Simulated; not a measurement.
# Au3Cd3Ce3, r2SCAN: a self-consistent calculation at fixed positions

Program: an electronic-structure code (development build), plane waves with its own PAW datasets. The cell is a slab in vacuum. It was generated, and needn't be a real material.

## Input

Lengths are in Å, energies in eV and positions fractional. Keys for the starting density, mixing and convergence are left out.

```yaml
crystal:
  lattice:
    - [8.119233, 0.0, 0.0]
    - [-0.029161, -3.996556, 0.0]
    - [0.0, 0.0, 15.675209]
  atoms:
    - { symbol: Au, position: [0.573074, 0.049246, 0.38366] }
    - { symbol: Cd, position: [0.280374, 0.571523, 0.377895] }
    - { symbol: Cd, position: [0.163775, 0.515738, 0.056693] }
    - { symbol: Cd, position: [0.693311, 0.557927, 0.278259] }
    - { symbol: Au, position: [0.07293, 0.524523, 0.233066] }
    - { symbol: Au, position: [0.556214, 0.505378, 0.092411] }
    - { symbol: Ce, position: [0.983747, 0.05934, 0.391776] }
    - { symbol: Ce, position: [0.357613, 0.035374, 0.204333] }
    - { symbol: Ce, position: [0.853491, 0.00101, 0.124611] }
kpoints:
  mp_grid: { grid: [3, 5, 1], shift: [0.0, 0.0, 0.0] }
magnetization:
  spin_polarized: false
scf:
  occupations: { method: fermi_dirac }
  lower_state_search: standard
hamiltonian:
  pseudopotentials: { kind: paw }
  xc: r2scan
basis:
  ecutwfc: 500
```

## Result

- Free energy: -84064.0652 eV per cell, -9340.4517 eV per atom (its zero depends on the PAW datasets)
- Energy extrapolated to zero smearing: -84063.6350 eV per cell
- Valence electrons: 153
- k-points at the start of the run: 8
- Spin: not polarised

Electrons near each atom are the smooth valence density's integral over a sphere (radii in Å: Au 1.40, Cd 1.40, Ce 1.40). The spheres may overlap, only waves up to 11 Å⁻¹ are summed, and the values aren't ionic charges.

| Atom | Electrons |
|---|---|
| Au 1 | 17.79 |
| Cd 2 | 18.78 |
| Cd 3 | 18.68 |
| Cd 4 | 18.79 |
| Au 5 | 17.94 |
| Au 6 | 17.82 |
| Ce 7 | 9.24 |
| Ce 8 | 9.25 |
| Ce 9 | 9.23 |

Long-wave Fourier components of the smooth valence density, as the integral over the cell of the density times exp(-iG·r), in electrons:

| h k l | d, Å | Re | Im |
|---|---|---|---|
| 0 0 1 | 15.675 | 6.98 | -107 |
| 1 0 0 | 8.119 | -7.26 | -9.72 |
| 0 0 2 | 7.838 | -17.5 | 4.99 |
| 1 0 1 | 7.209 | 5.72 | 1.04 |
| 1 0 -1 | 7.209 | 8.67 | -8.51 |
| 1 0 2 | 5.639 | -2.97 | -20.4 |
| 1 0 -2 | 5.639 | -4.01 | -2.75 |
| 0 0 3 | 5.225 | 21.9 | -34.7 |
| 1 0 3 | 4.394 | -19.0 | 11.0 |
| 1 0 -3 | 4.394 | 5.30 | -19.1 |
| 2 0 0 | 4.059 | -2.21 | -36.7 |
| 0 1 0 | 3.997 | -40.4 | 8.44 |
| 2 0 1 | 3.930 | -20.6 | -7.92 |
| 2 0 -1 | 3.930 | 26.2 | -13.0 |

This state isn't known to be the ground state. Spin polarisation was switched off, and a magnetic state may lie much lower.
